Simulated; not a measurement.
# RbDyCs2F6, PBE: a self-consistent calculation at fixed positions

Program: an electronic-structure code (development build), plane waves with its own PAW datasets. The cell is strained, with displaced atoms. It was generated, and needn't be a real material.

## Input

Lengths are in Å, energies in eV and positions fractional. Keys for the starting density, mixing and convergence are left out.

```yaml
crystal:
  lattice:
    - [0.043643, 4.814717, 4.793355]
    - [4.819287, 0.061621, 4.775377]
    - [4.895341, 4.872793, -0.014433]
  atoms:
    - { symbol: Rb, position: [0.485666, 0.541907, 0.509666] }
    - { symbol: Dy, position: [0.983729, 0.022399, 0.001867] }
    - { symbol: Cs, position: [0.245085, 0.253354, 0.221748] }
    - { symbol: Cs, position: [0.748449, 0.751232, 0.725271] }
    - { symbol: F, position: [0.763301, 0.246842, 0.220498] }
    - { symbol: F, position: [0.222104, 0.74185, 0.22673] }
    - { symbol: F, position: [0.257285, 0.742227, 0.783864] }
    - { symbol: F, position: [0.78704, 0.223204, 0.750105] }
    - { symbol: F, position: [0.199346, 0.219884, 0.784012] }
    - { symbol: F, position: [0.764387, 0.766828, 0.240663] }
kpoints:
  mp_grid: { grid: [3, 4, 3], shift: [0.0, 0.0, 0.5] }
magnetization:
  spin_polarized: false
scf:
  occupations: { method: gaussian, width: 0.0213 }
  lower_state_search: "off"
hamiltonian:
  pseudopotentials: { kind: paw }
  xc: pbe
basis:
  ecutwfc: 420
```

## Result

- Free energy: -30074.4813 eV per cell, -3007.4481 eV per atom (its zero depends on the PAW datasets)
- Energy extrapolated to zero smearing: -30074.4713 eV per cell
- Valence electrons: 89
- k-points at the start of the run: 19
- Spin: not polarised

Electrons near each atom are the smooth valence density's integral over a sphere (radii in Å: Rb 1.40, Dy 1.40, Cs 1.40, F 0.96). The spheres may overlap, only waves up to 11 Å⁻¹ are summed, and the values aren't ionic charges.

| Atom | Electrons |
|---|---|
| Rb 1 | 7.58 |
| Dy 2 | 18.09 |
| Cs 3 | 6.68 |
| Cs 4 | 6.68 |
| F 5 | 6.70 |
| F 6 | 6.68 |
| F 7 | 6.70 |
| F 8 | 6.70 |
| F 9 | 6.74 |
| F 10 | 6.70 |

Long-wave Fourier components of the smooth valence density, as its integral over the cell times exp(-iG·r), in electrons:

| h k l | d, Å | Re | Im |
|---|---|---|---|
| 0 0 1 | 5.614 | 15.5 | 0.10 |
| 1 1 1 | 5.592 | 17.8 | 1.34 |
| 1 0 0 | 5.526 | 15.6 | 1.30 |
| 0 1 0 | 5.498 | 12.3 | -0.30 |
| 0 1 1 | 4.834 | 23.9 | -4.50 |
| 1 0 1 | 4.812 | 24.6 | -1.55 |
| 1 1 0 | 4.792 | 25.0 | -3.00 |
| 1 1 2 | 3.454 | 15.4 | -1.63 |
| 1 0 -1 | 3.415 | 15.1 | -1.53 |
| 2 1 1 | 3.397 | 16.2 | -3.21 |
| 0 1 -1 | 3.394 | 14.3 | -5.27 |
| 1 2 1 | 3.392 | 13.7 | -1.84 |
| 1 -1 0 | 3.369 | 13.8 | 8.78 |
| 0 1 2 | 2.937 | 6.54 | -0.52 |

This state isn't known to be the ground state.
